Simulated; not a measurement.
# NBeCa3, PBE0: a self-consistent calculation at fixed positions

Program: an electronic-structure code (development build), plane waves with its own PAW datasets. The cell is a known structure type with other elements put in, at an estimated volume. It was generated, and needn't be a real material.

## Input

Lengths are in Å, energies in eV and positions fractional. Keys for the starting density, mixing and convergence are left out.

```yaml
crystal:
  lattice:
    - [4.497164, 0.0, 0.0]
    - [0.0, 4.497164, 0.0]
    - [0.0, 0.0, 4.497164]
  atoms:
    - { symbol: "N", position: [0.5, 0.5, 0.5] }
    - { symbol: Be, position: [0.0, 0.0, 0.0] }
    - { symbol: Ca, position: [0.0, 0.5, 0.5] }
    - { symbol: Ca, position: [0.5, 0.0, 0.5] }
    - { symbol: Ca, position: [0.5, 0.5, 0.0] }
kpoints:
  mp_grid: { grid: [2, 2, 2], shift: [0, 0, 0] }
magnetization:
  spin_polarized: false
scf:
  occupations: { method: fermi_dirac }
hamiltonian:
  pseudopotentials: { kind: paw }
  xc: pbe0
basis:
  ecutwfc: 420
```

## Result

The hybrid ran on the mesh above. Its free energy and density were then corrected to a 4×4×4 mesh, by adding the change that a PBE run showed between the two meshes.

- Free energy: -5930.5648 eV per cell, -1186.1130 eV per atom (its zero depends on the PAW datasets)
- Valence electrons: 37
- k-points at the start of the run: 4
- Spin: not polarised

Electrons near each atom are the smooth valence density's integral over a sphere (radii in Å: N 1.02, Be 1.31, Ca 1.40). The spheres may overlap, only waves up to 11 Å⁻¹ are summed, and the values aren't ionic charges.

| Atom | Electrons |
|---|---|
| N 1 | 5.02 |
| Be 2 | 1.49 |
| Ca 3 | 8.75 |
| Ca 4 | 8.75 |
| Ca 5 | 8.75 |

Long-wave Fourier components of the smooth valence density, as its integral over the cell times exp(-iG·r), in electrons:

| h k l | d, Å | Re | Im |
|---|---|---|---|
| 0 0 1 | 4.497 | -10.7 | 0.00 |
| 0 1 0 | 4.497 | -10.7 | 0.00 |
| 1 0 0 | 4.497 | -10.7 | 0.00 |
| 0 1 1 | 3.180 | -1.45 | 0.00 |
| 0 1 -1 | 3.180 | -1.45 | 0.00 |
| 1 0 1 | 3.180 | -1.45 | 0.00 |
| 1 0 -1 | 3.180 | -1.45 | 0.00 |
| 1 1 0 | 3.180 | -1.45 | 0.00 |
| 1 -1 0 | 3.180 | -1.45 | 0.00 |
| 1 1 1 | 2.596 | 11.9 | 0.00 |
| 1 1 -1 | 2.596 | 11.9 | 0.00 |
| 1 -1 1 | 2.596 | 11.9 | 0.00 |
| 1 -1 -1 | 2.596 | 11.9 | 0.00 |
| 0 0 2 | 2.249 | 15.5 | 0.00 |

This state isn't known to be the ground state.
